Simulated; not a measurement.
# Ni2P2, PBE +U: a self-consistent calculation at fixed positions

Program: an electronic-structure code (development build), plane waves with its own PAW datasets. The cell is a known structure type with other elements put in, at an estimated volume. It was generated, and needn't be a real material.

## Input

Lengths are in Å, energies in eV and positions fractional. Keys for the starting density, mixing and convergence are left out.

```yaml
crystal:
  lattice:
    - [2.67921016, 2.67921016, 0.0]
    - [-2.67921016, 2.67921016, 0.0]
    - [0.0, 0.0, 5.35842032]
  atoms:
    - { symbol: Ni, position: [0.0, 0.0, 0.0], spin: 3.0 }
    - { symbol: Ni, position: [0.5, 0.5, 0.5], spin: 3.0 }
    - { symbol: P, position: [0.5, 0.0, 0.25] }
    - { symbol: P, position: [0.0, 0.5, 0.75] }
kpoints:
  mp_grid: { grid: [5, 5, 4], shift: [0.0, 0.0, 0.5] }
magnetization:
  spin_polarized: true
scf:
  occupations: { method: fermi_dirac, width: 0.0215 }
hamiltonian:
  pseudopotentials: { kind: paw }
  xc: pbe
  hubbard:
    projectors: all-electron-ortho-atomic
    sites: [{ species: Ni, l: d, u_eff: 2.69 }]
basis:
  ecutwfc: 420
```

## Result

- Free energy: -13187.9071 eV per cell, -3296.9768 eV per atom (its zero depends on the PAW datasets)
- Energy extrapolated to zero smearing: -13187.9045 eV per cell
- Valence electrons: 46
- k-points at the start of the run: 50 (the crystal's symmetry wasn't imposed)
- Spin: collinear, with every site's spin moment under 0.01 μB

Electrons near each atom are the smooth valence density's integral over a sphere (radii in Å: Ni 1.38, P 1.39). The spheres may overlap, only waves up to 11 Å⁻¹ are summed, and the values aren't ionic charges.

| Atom | Electrons |
|---|---|
| Ni 1 | 17.74 |
| Ni 2 | 17.74 |
| P 3 | 4.40 |
| P 4 | 4.40 |

Long-wave Fourier components of the smooth valence density, as its integral over the cell times exp(-iG·r), in electrons:

| h k l | d, Å | Re | Im |
|---|---|---|---|
| 0 1 1 | 3.094 | 27.6 | -3.60 |
| 0 1 -1 | 3.094 | 27.6 | 3.60 |
| 1 0 1 | 3.094 | 27.6 | 3.60 |
| 1 0 -1 | 3.094 | 27.6 | -3.60 |
| 0 0 2 | 2.679 | 23.1 | 0.00 |
| 1 1 0 | 2.679 | 23.1 | 0.00 |
| 1 -1 0 | 2.679 | 23.1 | 0.00 |
| 0 2 0 | 1.895 | 20.4 | 0.00 |
| 1 1 2 | 1.895 | 20.4 | 0.00 |
| 1 1 -2 | 1.895 | 20.4 | 0.00 |
| 1 -1 2 | 1.895 | 20.4 | 0.00 |
| 1 -1 -2 | 1.895 | 20.4 | 0.00 |
| 2 0 0 | 1.895 | 20.4 | 0.00 |
| 2 1 1 | 1.616 | 17.0 | 0.27 |

This state isn't known to be the ground state.
